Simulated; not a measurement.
# S4Ge4, a composed functional: a self-consistent calculation at fixed positions

Program: an electronic-structure code (development build), plane waves with its own PAW datasets. The cell is a known structure type with other elements put in, at an estimated volume. It was generated, and needn't be a real material.

## Input

Lengths are in Å, energies in eV and positions fractional. Keys for the starting density, mixing and convergence are left out.

```yaml
crystal:
  lattice:
    - [10.563718, 0.0, 0.0]
    - [0.0, 3.740159, 0.0]
    - [0.0, 0.0, 4.286141]
  atoms:
    - { symbol: S, position: [0.1465, 0.75, 0.4976] }
    - { symbol: S, position: [0.3535, 0.25, 0.9976] }
    - { symbol: S, position: [0.6465, 0.75, 0.0024] }
    - { symbol: S, position: [0.8535, 0.25, 0.5024] }
    - { symbol: Ge, position: [0.37899, 0.75, 0.6113] }
    - { symbol: Ge, position: [0.12101, 0.25, 0.1113] }
    - { symbol: Ge, position: [0.87899, 0.75, 0.8887] }
    - { symbol: Ge, position: [0.62101, 0.25, 0.3887] }
kpoints:
  mp_grid: { grid: [2, 5, 4], shift: [0.5, 0.5, 0.5] }
magnetization:
  spin_polarized: false
scf:
  occupations: { method: methfessel_paxton, width: 0.2259 }
  lower_state_search: "off"
hamiltonian:
  pseudopotentials: { kind: paw }
  xc: { exchange: { rpbe: 0.44, slater: 0.56 }, correlation: pbe }
basis:
  ecutwfc: 420
```

## Result

- Free energy: -20438.5445 eV per cell, -2554.8181 eV per atom (its zero depends on the PAW datasets)
- Energy extrapolated to zero smearing: -20438.5445 eV per cell
- Valence electrons: 80
- k-points at the start of the run: 6
- Spin: not polarised

Electrons near each atom are the smooth valence density's integral over a sphere (radii in Å: S 1.32, Ge 1.40). The spheres may overlap, only waves up to 11 Å⁻¹ are summed, and the values aren't ionic charges.

| Atom | Electrons |
|---|---|
| S 1 | 5.24 |
| S 2 | 5.24 |
| S 3 | 5.24 |
| S 4 | 5.24 |
| Ge 5 | 12.60 |
| Ge 6 | 12.60 |
| Ge 7 | 12.60 |
| Ge 8 | 12.60 |

Long-wave Fourier components of the smooth valence density, as its integral over the cell times exp(-iG·r), in electrons:

| h k l | d, Å | Re | Im |
|---|---|---|---|
| 2 0 0 | 5.282 | -2.38 | 0.00 |
| 1 0 1 | 3.972 | 15.3 | 0.00 |
| 1 0 -1 | 3.972 | 15.3 | 0.00 |
| 2 0 1 | 3.328 | -26.1 | 0.00 |
| 2 0 -1 | 3.328 | 26.1 | 0.00 |
| 2 1 0 | 3.052 | -28.3 | 0.00 |
| 2 -1 0 | 3.052 | 28.3 | 0.00 |
| 0 1 1 | 2.818 | -23.5 | 0.00 |
| 0 1 -1 | 2.818 | 23.5 | 0.00 |
| 1 1 1 | 2.723 | -26.0 | 0.00 |
| 1 1 -1 | 2.723 | -26.0 | 0.00 |
| 1 -1 1 | 2.723 | 26.0 | 0.00 |
| 1 -1 -1 | 2.723 | 26.0 | 0.00 |
| 3 0 1 | 2.721 | -9.97 | 0.00 |

This state isn't known to be the ground state.
